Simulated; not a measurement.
# NaZn4As3, a composed functional: a self-consistent calculation at fixed positions

Program: an electronic-structure code (development build), plane waves with its own PAW datasets. The cell is a known structure type with other elements put in, at an estimated volume, with no exact symmetry. It was generated, and needn't be a real material.

## Input

Lengths are in Å, energies in eV and positions fractional. Keys for the starting density, mixing and convergence are left out.

```yaml
crystal:
  lattice:
    - [2.01395288, 3.65118939, -0.04855474]
    - [-2.06086689, 3.67827495, -0.07965786]
    - [0.09734885, -2.63762009, 11.49754758]
  atoms:
    - { symbol: Na, position: [0.502125, 0.503236, 0.499294] }
    - { symbol: Zn, position: [0.095904, 0.097005, 0.278908] }
    - { symbol: Zn, position: [0.918979, 0.900119, 0.724241] }
    - { symbol: Zn, position: [0.296926, 0.302975, 0.899797] }
    - { symbol: Zn, position: [0.704731, 0.687094, 0.097503] }
    - { symbol: As, position: [0.224657, 0.213685, 0.676936] }
    - { symbol: As, position: [0.771602, 0.783511, 0.321343] }
    - { symbol: As, position: [0.997814, 0.984807, 0.003778] }
kpoints:
  mp_grid: { grid: [5, 5, 2], shift: [0.5, 0.5, 0.0] }
magnetization:
  spin_polarized: false
scf:
  occupations: { method: fermi_dirac, width: 0.0536 }
  lower_state_search: "off"
hamiltonian:
  pseudopotentials: { kind: paw }
  xc: { exchange: { b88: 0.72, rpw86: 0.28 }, correlation: lyp }
basis:
  ecutwfc: 420
```

## Result

- Free energy: -29448.7807 eV per cell, -3681.0976 eV per atom (its zero depends on the PAW datasets)
- Energy extrapolated to zero smearing: -29448.7782 eV per cell
- Valence electrons: 102
- k-points at the start of the run: 26
- Spin: not polarised

Electrons near each atom are the smooth valence density's integral over a sphere (radii in Å: Na 1.40, Zn 1.40, As 1.40). The spheres may overlap, only waves up to 11 Å⁻¹ are summed, and the values aren't ionic charges.

| Atom | Electrons |
|---|---|
| Na 1 | 8.21 |
| Zn 2 | 11.35 |
| Zn 3 | 11.32 |
| Zn 4 | 11.17 |
| Zn 5 | 11.20 |
| As 6 | 14.24 |
| As 7 | 14.25 |
| As 8 | 14.17 |

Long-wave Fourier components of the smooth valence density, as its integral over the cell times exp(-iG·r), in electrons:

| h k l | d, Å | Re | Im |
|---|---|---|---|
| 0 0 1 | 11.449 | 8.00 | -0.26 |
| 0 0 2 | 5.724 | -8.38 | -0.22 |
| 0 0 3 | 3.816 | 31.0 | -0.97 |
| 1 1 -1 | 3.655 | 16.3 | 1.29 |
| 1 1 0 | 3.558 | -10.2 | -0.09 |
| 0 1 0 | 3.550 | 17.4 | 1.20 |
| 0 1 -1 | 3.525 | -10.9 | 0.88 |
| 1 0 0 | 3.522 | 17.6 | -0.39 |
| 1 0 -1 | 3.471 | -10.6 | 0.10 |
| 1 1 -2 | 3.412 | 30.2 | 1.86 |
| 0 1 1 | 3.270 | 26.1 | 1.08 |
| 1 0 1 | 3.269 | 29.1 | 0.82 |
| 0 1 -2 | 3.214 | -17.2 | 0.96 |
| 1 1 1 | 3.187 | -15.2 | 1.72 |

This state isn't known to be the ground state.
